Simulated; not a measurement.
# Cs2Y2Zn2Te6, a composed functional: a self-consistent calculation at fixed positions

Program: an electronic-structure code (development build), plane waves with its own PAW datasets. The cell is strained, with displaced atoms. It was generated, and needn't be a real material.

## Input

Lengths are in Å, energies in eV and positions fractional. Keys for the starting density, mixing and convergence are left out.

```yaml
crystal:
  lattice:
    - [4.34992, 0.00896, 0.011135]
    - [2.157892, -8.329352, 0.018978]
    - [-0.029472, 0.018634, -11.570861]
  atoms:
    - { symbol: Cs, position: [0.712588, 0.529486, 0.755755] }
    - { symbol: Cs, position: [0.258713, 0.488556, 0.250675] }
    - { symbol: "Y", position: [0.992232, 0.008844, 0.985998] }
    - { symbol: "Y", position: [0.997701, 0.003688, 0.496823] }
    - { symbol: Zn, position: [0.46291, 0.073689, 0.748774] }
    - { symbol: Zn, position: [0.552384, 0.924139, 0.256957] }
    - { symbol: Te, position: [0.356961, 0.259206, 0.923393] }
    - { symbol: Te, position: [0.613606, 0.765645, 0.436193] }
    - { symbol: Te, position: [0.663617, 0.747839, 0.058332] }
    - { symbol: Te, position: [0.349628, 0.24505, 0.555564] }
    - { symbol: Te, position: [0.072336, 0.858243, 0.743557] }
    - { symbol: Te, position: [0.939015, 0.131659, 0.264222] }
kpoints:
  mp_grid: { grid: [4, 2, 2], shift: [0.0, 0.5, 0.5] }
magnetization:
  spin_polarized: false
scf:
  occupations: { method: fermi_dirac }
  lower_state_search: "off"
hamiltonian:
  pseudopotentials: { kind: paw }
  xc: { exchange: r2scan, correlation: pbesol }
basis:
  ecutwfc: 500
```

## Result

- Free energy: -67828.4725 eV per cell, -5652.3727 eV per atom (its zero depends on the PAW datasets)
- Energy extrapolated to zero smearing: -67828.4725 eV per cell
- Valence electrons: 160
- k-points at the start of the run: 8
- Spin: not polarised

Electrons near each atom are the smooth valence density's integral over a sphere (radii in Å: Cs 1.40, Y 1.40, Zn 1.40, Te 1.40). The spheres may overlap, only waves up to 11 Å⁻¹ are summed, and the values aren't ionic charges.

| Atom | Electrons |
|---|---|
| Cs 1 | 6.71 |
| Cs 2 | 6.70 |
| Y 3 | 8.66 |
| Y 4 | 8.82 |
| Zn 5 | 11.20 |
| Zn 6 | 11.24 |
| Te 7 | 14.26 |
| Te 8 | 14.32 |
| Te 9 | 14.19 |
| Te 10 | 14.25 |
| Te 11 | 14.24 |
| Te 12 | 14.25 |

Long-wave Fourier components of the smooth valence density, as its integral over the cell times exp(-iG·r), in electrons:

| h k l | d, Å | Re | Im |
|---|---|---|---|
| 0 0 1 | 11.571 | -3.03 | 1.60 |
| 0 1 0 | 8.334 | 44.6 | 0.82 |
| 0 1 -1 | 6.773 | -13.5 | 1.73 |
| 0 1 1 | 6.752 | 4.21 | 0.56 |
| 0 0 2 | 5.785 | -6.15 | 7.55 |
| 0 1 -2 | 4.760 | -11.4 | -3.58 |
| 0 1 2 | 4.745 | -4.15 | 2.26 |
| 1 0 0 | 4.213 | -14.0 | -0.53 |
| 1 1 0 | 4.205 | -21.0 | 0.72 |
| 0 2 0 | 4.167 | -16.3 | 0.41 |
| 1 0 -1 | 3.964 | -18.1 | 4.22 |
| 1 1 -1 | 3.959 | 14.3 | 2.03 |
| 1 0 1 | 3.954 | 21.0 | 2.16 |
| 1 1 1 | 3.945 | -16.3 | 3.01 |

This state isn't known to be the ground state.
